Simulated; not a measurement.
# Pb3H6, PBE with spin-orbit coupling: a self-consistent calculation at fixed positions

Program: an electronic-structure code (development build), plane waves with its own PAW datasets. The cell is a known structure type with other elements put in, then strained and with its atoms displaced. It was generated, and needn't be a real material.

## Input

Lengths are in Å, energies in eV and positions fractional. Keys for the starting density, mixing and convergence are left out.

```yaml
crystal:
  lattice:
    - [3.246581, -0.004947, -0.003676]
    - [-1.627575, 2.815144, 0.006535]
    - [-0.016889, 0.024917, 14.964789]
  atoms:
    - { symbol: Pb, position: [0.042178, 0.066671, 0.986975] }
    - { symbol: Pb, position: [0.964019, 0.012694, 0.33161] }
    - { symbol: Pb, position: [0.589092, 0.278689, 0.666209] }
    - { symbol: H, position: [0.034098, 0.998038, 0.563503] }
    - { symbol: H, position: [0.400852, 0.665243, 0.102043] }
    - { symbol: H, position: [0.71524, 0.280596, 0.907236] }
    - { symbol: H, position: [0.292083, 0.664742, 0.746811] }
    - { symbol: H, position: [0.684827, 0.326314, 0.258366] }
    - { symbol: H, position: [0.316638, 0.629145, 0.42462] }
kpoints:
  mp_grid: { grid: [6, 6, 2], shift: [0.5, 0.5, 0.0] }
magnetization:
  noncollinear: true
  spin_orbit: true
scf:
  occupations: { method: fermi_dirac }
hamiltonian:
  pseudopotentials: { kind: paw_fr }
  xc: pbe
basis:
  ecutwfc: 420
```

## Result

- Free energy: -35922.6700 eV per cell, -3991.4078 eV per atom (its zero depends on the PAW datasets)
- Energy extrapolated to zero smearing: -35922.6256 eV per cell
- Valence electrons: 48
- k-points at the start of the run: 36
- Spin: spinor wavefunctions, with every site's spin moment under 0.01 μB

Electrons near each atom are the smooth valence density's integral over a sphere (radii in Å: Pb 1.40, H 0.66). The spheres may overlap, only waves up to 11 Å⁻¹ are summed, and the values aren't ionic charges.

| Atom | Electrons |
|---|---|
| Pb 1 | 12.09 |
| Pb 2 | 12.11 |
| Pb 3 | 12.08 |
| H 4 | 0.55 |
| H 5 | 0.53 |
| H 6 | 0.62 |
| H 7 | 0.59 |
| H 8 | 0.61 |
| H 9 | 0.56 |

Long-wave Fourier components of the smooth valence density, as its integral over the cell times exp(-iG·r), in electrons:

| h k l | d, Å | Re | Im |
|---|---|---|---|
| 0 0 1 | 14.965 | -0.19 | 0.90 |
| 0 0 2 | 7.482 | -0.32 | 1.90 |
| 0 0 3 | 4.988 | 31.2 | 2.99 |
| 0 0 4 | 3.741 | -0.19 | 2.65 |
| 0 0 5 | 2.993 | -1.74 | 3.13 |
| 1 -1 0 | 2.816 | 9.81 | -2.56 |
| 0 1 0 | 2.813 | 11.2 | -9.86 |
| 1 0 0 | 2.808 | 6.89 | 2.93 |
| 1 -1 -1 | 2.769 | -3.15 | 10.5 |
| 0 1 1 | 2.766 | 8.31 | -5.54 |
| 1 -1 1 | 2.765 | 11.0 | -4.18 |
| 0 1 -1 | 2.763 | -2.35 | 6.35 |
| 1 0 -1 | 2.760 | 6.58 | 6.09 |
| 1 0 1 | 2.760 | 4.08 | -13.1 |

This state isn't known to be the ground state.
